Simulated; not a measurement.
# S4N4C4La2, a composed functional: a self-consistent calculation at fixed positions

Program: an electronic-structure code (development build), plane waves with its own PAW datasets. The cell is a known structure type with other elements put in, at an estimated volume. It was generated, and needn't be a real material.

## Input

Lengths are in Å, energies in eV and positions fractional. Keys for the starting density, mixing and convergence are left out.

```yaml
crystal:
  lattice:
    - [4.949719, 3.306332, 0.0]
    - [4.949719, -3.306332, 0.0]
    - [0.115958, 0.0, -8.102048]
  atoms:
    - { symbol: S, position: [0.7378, 0.8571, 0.32446] }
    - { symbol: S, position: [0.1429, 0.2622, 0.17554] }
    - { symbol: S, position: [0.2622, 0.1429, 0.67554] }
    - { symbol: S, position: [0.8571, 0.7378, 0.82446] }
    - { symbol: "N", position: [0.7714, 0.3418, 0.5504] }
    - { symbol: "N", position: [0.6582, 0.2286, 0.9496] }
    - { symbol: "N", position: [0.2286, 0.6582, 0.4496] }
    - { symbol: "N", position: [0.3418, 0.7714, 0.0504] }
    - { symbol: C, position: [0.9764, 0.256, 0.6015] }
    - { symbol: C, position: [0.744, 0.0236, 0.8985] }
    - { symbol: C, position: [0.0236, 0.744, 0.3985] }
    - { symbol: C, position: [0.256, 0.9764, 0.1015] }
    - { symbol: La, position: [0.59235, 0.40765, 0.25] }
    - { symbol: La, position: [0.40765, 0.59235, 0.75] }
kpoints:
  mp_grid: { grid: [4, 4, 3], shift: [0.0, 0.0, 0.0] }
magnetization:
  spin_polarized: false
scf:
  occupations: { method: fermi_dirac }
  lower_state_search: "off"
hamiltonian:
  pseudopotentials: { kind: paw }
  xc: { exchange: b88, correlation: pbe }
basis:
  ecutwfc: 420
```

## Result

- Free energy: -18721.7140 eV per cell, -1337.2653 eV per atom (its zero depends on the PAW datasets)
- Energy extrapolated to zero smearing: -18721.5781 eV per cell
- Valence electrons: 82
- k-points at the start of the run: 17
- Spin: not polarised

Electrons near each atom are the smooth valence density's integral over a sphere (radii in Å: S 1.32, N 1.02, C 1.06, La 1.40). The spheres may overlap, only waves up to 11 Å⁻¹ are summed, and the values aren't ionic charges.

| Atom | Electrons |
|---|---|
| S 1 | 5.58 |
| S 2 | 5.58 |
| S 3 | 5.58 |
| S 4 | 5.58 |
| N 5 | 5.29 |
| N 6 | 5.29 |
| N 7 | 5.29 |
| N 8 | 5.29 |
| C 9 | 4.66 |
| C 10 | 4.66 |
| C 11 | 4.66 |
| C 12 | 4.66 |
| La 13 | 8.14 |
| La 14 | 8.14 |

Long-wave Fourier components of the smooth valence density, as its integral over the cell times exp(-iG·r), in electrons:

| h k l | d, Å | Re | Im |
|---|---|---|---|
| 0 1 0 | 5.499 | -5.21 | 0.00 |
| 1 0 0 | 5.499 | -5.21 | 0.00 |
| 1 1 0 | 4.949 | 14.3 | 0.00 |
| 0 1 1 | 4.567 | 7.77 | 0.00 |
| 1 0 1 | 4.567 | -7.77 | 0.00 |
| 0 1 -1 | 4.533 | 7.70 | 0.00 |
| 1 0 -1 | 4.533 | -7.70 | 0.00 |
| 0 0 2 | 4.051 | -4.25 | 0.00 |
| 1 -1 0 | 3.306 | -2.12 | 0.00 |
| 0 1 2 | 3.274 | -7.19 | 0.00 |
| 1 0 2 | 3.274 | -7.19 | 0.00 |
| 0 1 -2 | 3.249 | 16.1 | 0.00 |
| 1 0 -2 | 3.249 | 16.1 | 0.00 |
| 1 1 2 | 3.157 | -13.6 | 0.00 |

This state isn't known to be the ground state.
